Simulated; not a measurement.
# SeLa8, PBE: a self-consistent calculation at fixed positions

Program: an electronic-structure code (development build), plane waves with its own PAW datasets. The cell is a known structure type with other elements put in, then strained and with its atoms displaced. It was generated, and needn't be a real material.

## Input

Lengths are in Å, energies in eV and positions fractional. Keys for the starting density, mixing and convergence are left out.

```yaml
crystal:
  lattice:
    - [9.778886, -0.017361, -0.091206]
    - [-4.904478, 8.417842, 0.010876]
    - [-0.037364, -0.016427, 3.997106]
  atoms:
    - { symbol: Se, position: [0.997011, 0.999118, 0.491573] }
    - { symbol: La, position: [0.616256, 0.000236, 0.493838] }
    - { symbol: La, position: [0.3888, 0.393641, 0.497159] }
    - { symbol: La, position: [0.99519, 0.602418, 0.494769] }
    - { symbol: La, position: [0.333737, 0.659711, 0.00767] }
    - { symbol: La, position: [0.669023, 0.338939, 0.994326] }
    - { symbol: La, position: [0.272873, 0.007485, 0.021674] }
    - { symbol: La, position: [0.72712, 0.732183, 0.981569] }
    - { symbol: La, position: [0.005582, 0.282178, 0.987589] }
kpoints:
  mp_grid: { grid: [2, 2, 5], shift: [0.0, 0.5, 0.0] }
magnetization:
  spin_polarized: false
scf:
  occupations: { method: fermi_dirac }
  lower_state_search: "off"
hamiltonian:
  pseudopotentials: { kind: paw }
  xc: pbe
basis:
  ecutwfc: 420
```

## Result

- Free energy: -55472.7644 eV per cell, -6163.6405 eV per atom (its zero depends on the PAW datasets)
- Energy extrapolated to zero smearing: -55472.5382 eV per cell
- Valence electrons: 104
- k-points at the start of the run: 10
- Spin: not polarised

Electrons near each atom are the smooth valence density's integral over a sphere (radii in Å: Se 1.40, La 1.40). The spheres may overlap, only waves up to 11 Å⁻¹ are summed, and the values aren't ionic charges.

| Atom | Electrons |
|---|---|
| Se 1 | 14.94 |
| La 2 | 8.22 |
| La 3 | 8.25 |
| La 4 | 8.24 |
| La 5 | 8.31 |
| La 6 | 8.31 |
| La 7 | 8.17 |
| La 8 | 8.20 |
| La 9 | 8.21 |

Long-wave Fourier components of the smooth valence density, as its integral over the cell times exp(-iG·r), in electrons:

| h k l | d, Å | Re | Im |
|---|---|---|---|
| 1 -1 0 | 8.466 | 8.11 | 1.23 |
| 1 0 0 | 8.439 | 7.58 | 0.55 |
| 0 1 0 | 8.409 | 5.87 | -0.47 |
| 2 -1 0 | 4.889 | 8.86 | -0.54 |
| 1 -2 0 | 4.871 | 11.1 | -1.08 |
| 1 1 0 | 4.856 | 8.30 | 0.39 |
| 2 -2 0 | 4.233 | 8.63 | 0.33 |
| 2 0 0 | 4.220 | 8.94 | 0.49 |
| 0 2 0 | 4.205 | 11.5 | 0.66 |
| 0 0 1 | 3.997 | -0.86 | -0.93 |
| 1 0 -1 | 3.641 | -9.30 | -0.49 |
| 1 -1 -1 | 3.631 | -9.76 | -0.47 |
| 0 1 -1 | 3.621 | -11.3 | 1.27 |
| 0 1 1 | 3.598 | -10.9 | -1.61 |

This state isn't known to be the ground state.
